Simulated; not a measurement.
# Na2O2Hg, r2SCAN: a self-consistent calculation at fixed positions

Program: an electronic-structure code (development build), plane waves with its own PAW datasets. The cell matches entry 1537419 of the Crystallography Open Database, at 1.028 times its volume per atom.

## Input

Lengths are in Å, energies in eV and positions fractional. Keys for the starting density, mixing and convergence are left out.

```yaml
crystal:
  lattice:
    - [0.0, 3.444732, 0.0]
    - [3.444732, 0.0, 0.0]
    - [1.722366, 1.722366, -6.711828]
  atoms:
    - { symbol: Na, position: [0.325, 0.325, 0.35] }
    - { symbol: Na, position: [0.675, 0.675, 0.65] }
    - { symbol: O, position: [0.148, 0.148, 0.704] }
    - { symbol: O, position: [0.852, 0.852, 0.296] }
    - { symbol: Hg, position: [0.0, 0.0, 0.0] }
kpoints:
  mp_grid: { grid: [5, 5, 3], shift: [0.5, 0.5, 0.5] }
magnetization:
  spin_polarized: false
scf:
  occupations: { method: fermi_dirac }
  lower_state_search: "off"
hamiltonian:
  pseudopotentials: { kind: paw }
  xc: r2scan
basis:
  ecutwfc: 500
```

## Result

- Free energy: -17943.0275 eV per cell, -3588.6055 eV per atom (its zero depends on the PAW datasets)
- Energy extrapolated to zero smearing: -17943.0275 eV per cell
- Valence electrons: 50
- k-points at the start of the run: 24
- Spin: not polarised

Electrons near each atom are the smooth valence density's integral over a sphere (radii in Å: Na 1.40, O 0.95, Hg 1.40). The spheres may overlap, only waves up to 11 Å⁻¹ are summed, and the values aren't ionic charges.

| Atom | Electrons |
|---|---|
| Na 1 | 8.35 |
| Na 2 | 8.35 |
| O 3 | 5.63 |
| O 4 | 5.63 |
| Hg 5 | 18.85 |

Long-wave Fourier components of the smooth valence density, as its integral over the cell times exp(-iG·r), in electrons:

| h k l | d, Å | Re | Im |
|---|---|---|---|
| 0 0 1 | 6.712 | 4.83 | 0.00 |
| 0 0 2 | 3.356 | 0.95 | 0.00 |
| 0 1 0 | 3.337 | 13.0 | 0.00 |
| 0 1 1 | 3.337 | 13.0 | 0.00 |
| 1 0 0 | 3.337 | 13.0 | 0.00 |
| 1 0 1 | 3.337 | 13.0 | 0.00 |
| 0 1 2 | 2.730 | 16.2 | 0.00 |
| 0 1 -1 | 2.730 | 16.2 | 0.00 |
| 1 0 2 | 2.730 | 16.2 | 0.00 |
| 1 0 -1 | 2.730 | 16.2 | 0.00 |
| 1 1 1 | 2.436 | 29.7 | 0.00 |
| 1 -1 0 | 2.436 | 29.7 | 0.00 |
| 1 1 0 | 2.290 | 0.48 | 0.00 |
| 1 1 2 | 2.290 | 0.48 | 0.00 |

This state isn't known to be the ground state.
